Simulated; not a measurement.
# Ag2Al2O4, PBE: a self-consistent calculation at fixed positions

Program: an electronic-structure code (development build), plane waves with its own PAW datasets. The cell matches entry 1509222 of the Crystallography Open Database, at 0.997 times its volume per atom.

## Input

Lengths are in Å, energies in eV and positions fractional. Keys for the starting density, mixing and convergence are left out.

```yaml
crystal:
  lattice:
    - [2.860257, 0.0, 0.0]
    - [-1.430128, 2.477058, 0.0]
    - [0.0, 0.0, 11.238349]
  atoms:
    - { symbol: Ag, position: [0.3333, 0.6667, 0.25] }
    - { symbol: Ag, position: [0.6666, 0.3333, 0.75] }
    - { symbol: Al, position: [0.0, 0.0, 0.0] }
    - { symbol: Al, position: [0.0, 0.0, 0.5] }
    - { symbol: O, position: [0.3333, 0.6667, 0.0765] }
    - { symbol: O, position: [0.6666, 0.3333, 0.5765] }
    - { symbol: O, position: [0.3333, 0.6667, 0.4235] }
    - { symbol: O, position: [0.6667, 0.3334, 0.9235] }
kpoints:
  mp_grid: { grid: [7, 7, 2], shift: [0.0, 0.0, 0.5] }
magnetization:
  spin_polarized: false
scf:
  occupations: { method: fermi_dirac }
  lower_state_search: "off"
hamiltonian:
  pseudopotentials: { kind: paw }
  xc: pbe
basis:
  ecutwfc: 420
```

## Result

- Free energy: -18529.9417 eV per cell, -2316.2427 eV per atom (its zero depends on the PAW datasets)
- Energy extrapolated to zero smearing: -18529.9417 eV per cell
- Valence electrons: 68
- k-points at the start of the run: 49
- Spin: not polarised

Electrons near each atom are the smooth valence density's integral over a sphere (radii in Å: Ag 1.40, Al 1.40, O 0.95). The spheres may overlap, only waves up to 11 Å⁻¹ are summed, and the values aren't ionic charges.

| Atom | Electrons |
|---|---|
| Ag 1 | 18.56 |
| Ag 2 | 18.56 |
| Al 3 | 4.46 |
| Al 4 | 4.46 |
| O 5 | 5.95 |
| O 6 | 5.95 |
| O 7 | 5.95 |
| O 8 | 5.95 |

Long-wave Fourier components of the smooth valence density, as the integral over the cell of the density times exp(-iG·r), in electrons:

| h k l | d, Å | Re | Im |
|---|---|---|---|
| 0 0 2 | 5.619 | -17.0 | 0.00 |
| 0 0 4 | 2.810 | 19.1 | 0.00 |
| 0 1 0 | 2.477 | -18.2 | 0.00 |
| 1 0 0 | 2.477 | -18.2 | 0.00 |
| 1 -1 0 | 2.477 | -18.3 | -0.01 |
| 0 1 1 | 2.419 | 24.2 | 0.00 |
| 0 1 -1 | 2.419 | -24.2 | 0.00 |
| 1 0 1 | 2.419 | -24.2 | -0.01 |
| 1 0 -1 | 2.419 | 24.2 | 0.01 |
| 1 -1 1 | 2.419 | 24.2 | 0.01 |
| 1 -1 -1 | 2.419 | -24.2 | -0.01 |
| 0 1 2 | 2.267 | 5.69 | 0.00 |
| 0 1 -2 | 2.267 | 5.69 | 0.00 |
| 1 0 2 | 2.267 | 5.69 | 0.00 |

This state isn't known to be the ground state.
